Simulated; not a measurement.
# Cd2In4Te8, PBE: a self-consistent calculation at fixed positions

Program: an electronic-structure code (development build), plane waves with its own PAW datasets. The cell is a slab in vacuum. It was generated, and needn't be a real material.

## Input

Lengths are in Å, energies in eV and positions fractional. Keys for the starting density, mixing and convergence are left out.

```yaml
crystal:
  lattice:
    - [6.375655, 0.0, 0.0]
    - [-3.206602, -11.5433, 0.0]
    - [0.0, 0.0, 14.120446]
  atoms:
    - { symbol: Cd, position: [0.781908, 0.555752, 0.244104] }
    - { symbol: Cd, position: [0.575639, 0.128387, 0.477557] }
    - { symbol: In, position: [0.393888, 0.834056, 0.093347] }
    - { symbol: In, position: [0.101435, 0.321864, 0.351778] }
    - { symbol: In, position: [0.584359, 0.204691, 0.157053] }
    - { symbol: In, position: [0.342997, 0.723105, 0.416963] }
    - { symbol: Te, position: [0.039256, 0.608558, 0.07679] }
    - { symbol: Te, position: [0.848143, 0.139289, 0.319408] }
    - { symbol: Te, position: [0.228101, 0.028415, 0.153499] }
    - { symbol: Te, position: [0.053443, 0.537527, 0.397634] }
    - { symbol: Te, position: [0.4482, 0.362135, 0.216937] }
    - { symbol: Te, position: [0.188736, 0.909775, 0.426952] }
    - { symbol: Te, position: [0.834766, 0.212206, 0.017067] }
    - { symbol: Te, position: [0.639925, 0.782503, 0.250617] }
kpoints:
  mp_grid: { grid: [3, 2, 1], shift: [0.0, 0.5, 0.0] }
magnetization:
  spin_polarized: false
scf:
  occupations: { method: fermi_dirac }
  lower_state_search: "off"
hamiltonian:
  pseudopotentials: { kind: paw }
  xc: pbe
basis:
  ecutwfc: 420
```

## Result

- Free energy: -94736.0548 eV per cell, -6766.8611 eV per atom (its zero depends on the PAW datasets)
- Energy extrapolated to zero smearing: -94735.8603 eV per cell
- Valence electrons: 220
- k-points at the start of the run: 3
- Spin: not polarised

Electrons near each atom are the smooth valence density's integral over a sphere (radii in Å: Cd 1.40, In 1.40, Te 1.40). The spheres may overlap, only waves up to 11 Å⁻¹ are summed, and the values aren't ionic charges.

| Atom | Electrons |
|---|---|
| Cd 1 | 18.70 |
| Cd 2 | 18.58 |
| In 3 | 11.28 |
| In 4 | 11.59 |
| In 5 | 11.77 |
| In 6 | 11.52 |
| Te 7 | 13.99 |
| Te 8 | 14.22 |
| Te 9 | 14.06 |
| Te 10 | 14.24 |
| Te 11 | 14.28 |
| Te 12 | 14.02 |
| Te 13 | 14.07 |
| Te 14 | 14.03 |

Long-wave Fourier components of the smooth valence density, as its integral over the cell times exp(-iG·r), in electrons:

| h k l | d, Å | Re | Im |
|---|---|---|---|
| 0 0 1 | 14.120 | -11.1 | -139 |
| 0 1 0 | 11.543 | 5.28 | -11.9 |
| 0 1 1 | 8.937 | -8.74 | 5.66 |
| 0 1 -1 | 8.937 | -3.55 | -11.8 |
| 0 0 2 | 7.060 | -5.05 | 5.68 |
| 1 -1 0 | 6.148 | -56.1 | -13.4 |
| 1 0 0 | 6.143 | -0.93 | 3.57 |
| 0 1 2 | 6.023 | 25.2 | -8.65 |
| 0 1 -2 | 6.023 | 25.2 | 5.79 |
| 0 2 0 | 5.772 | -14.3 | -33.2 |
| 1 -1 1 | 5.637 | -3.44 | 2.41 |
| 1 -1 -1 | 5.637 | 19.7 | -17.4 |
| 1 0 1 | 5.633 | 8.43 | 15.0 |
| 1 0 -1 | 5.633 | -3.88 | 8.87 |

This state isn't known to be the ground state.
